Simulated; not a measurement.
# S9Lu9, r2SCAN: a self-consistent calculation at fixed positions

Program: an electronic-structure code (development build), plane waves with its own PAW datasets. The cell is a slab in vacuum. It was generated, and needn't be a real material.

## Input

Lengths are in Å, energies in eV and positions fractional. Keys for the starting density, mixing and convergence are left out.

```yaml
crystal:
  lattice:
    - [3.973459, 0.0, 0.0]
    - [2.176265, -3.127168, 0.0]
    - [0.0, 0.0, 39.490806]
  atoms:
    - { symbol: S, position: [0.544241, 0.566037, 0.01854] }
    - { symbol: S, position: [0.965634, 0.872253, 0.097021] }
    - { symbol: S, position: [0.143251, 0.284427, 0.173108] }
    - { symbol: S, position: [0.595617, 0.550669, 0.24676] }
    - { symbol: S, position: [0.818932, 0.920576, 0.333243] }
    - { symbol: S, position: [0.216227, 0.234178, 0.402975] }
    - { symbol: S, position: [0.549084, 0.552821, 0.486526] }
    - { symbol: S, position: [0.903732, 0.865043, 0.556279] }
    - { symbol: S, position: [0.236192, 0.138734, 0.63825] }
    - { symbol: Lu, position: [0.207328, 0.314066, 0.059059] }
    - { symbol: Lu, position: [0.552861, 0.509488, 0.138264] }
    - { symbol: Lu, position: [0.9225, 0.889389, 0.211324] }
    - { symbol: Lu, position: [0.28839, 0.212855, 0.282727] }
    - { symbol: Lu, position: [0.532376, 0.573801, 0.36583] }
    - { symbol: Lu, position: [0.920906, 0.837407, 0.437162] }
    - { symbol: Lu, position: [0.26951, 0.254945, 0.523126] }
    - { symbol: Lu, position: [0.406969, 0.613242, 0.600619] }
    - { symbol: Lu, position: [0.818497, 0.901693, 0.67847] }
kpoints:
  mp_grid: { grid: [6, 6, 1], shift: [0.5, 0.5, 0.0] }
magnetization:
  spin_polarized: false
scf:
  occupations: { method: methfessel_paxton, width: 0.0523 }
  lower_state_search: "off"
hamiltonian:
  pseudopotentials: { kind: paw }
  xc: r2scan
basis:
  ecutwfc: 500
```

## Result

- Free energy: -140874.9282 eV per cell, -7826.3849 eV per atom (its zero depends on the PAW datasets)
- Energy extrapolated to zero smearing: -140874.9274 eV per cell
- Valence electrons: 279
- k-points at the start of the run: 18
- Spin: not polarised

Electrons near each atom are the smooth valence density's integral over a sphere (radii in Å: S 1.32, Lu 1.40). The spheres may overlap, only waves up to 11 Å⁻¹ are summed, and the values aren't ionic charges.

| Atom | Electrons |
|---|---|
| S 1 | 5.27 |
| S 2 | 5.72 |
| S 3 | 5.74 |
| S 4 | 5.73 |
| S 5 | 5.64 |
| S 6 | 5.78 |
| S 7 | 5.55 |
| S 8 | 5.79 |
| S 9 | 5.72 |
| Lu 10 | 23.03 |
| Lu 11 | 23.16 |
| Lu 12 | 23.18 |
| Lu 13 | 23.00 |
| Lu 14 | 23.21 |
| Lu 15 | 23.08 |
| Lu 16 | 23.28 |
| Lu 17 | 23.23 |
| Lu 18 | 22.80 |

Long-wave Fourier components of the smooth valence density, as the integral over the cell of the density times exp(-iG·r), in electrons:

| h k l | d, Å | Re | Im |
|---|---|---|---|
| 0 0 1 | 39.491 | -64.5 | -81.9 |
| 0 0 2 | 19.745 | 6.89 | -60.5 |
| 0 0 3 | 13.164 | 9.64 | -4.87 |
| 0 0 4 | 9.873 | -21.0 | -2.36 |
| 0 0 5 | 7.898 | -0.88 | -23.8 |
| 0 0 6 | 6.582 | -0.19 | -20.6 |
| 0 0 7 | 5.641 | -6.22 | 13.2 |
| 0 0 8 | 4.936 | -13.4 | -21.4 |
| 0 0 9 | 4.388 | -11.1 | -14.0 |
| 0 0 10 | 3.949 | -6.16 | 1.02 |
| 0 0 11 | 3.590 | -26.0 | 26.6 |
| 1 1 0 | 3.445 | 0.34 | 36.4 |
| 1 1 1 | 3.432 | -6.72 | -19.1 |
| 1 1 -1 | 3.432 | 1.56 | -15.6 |

This state isn't known to be the ground state.
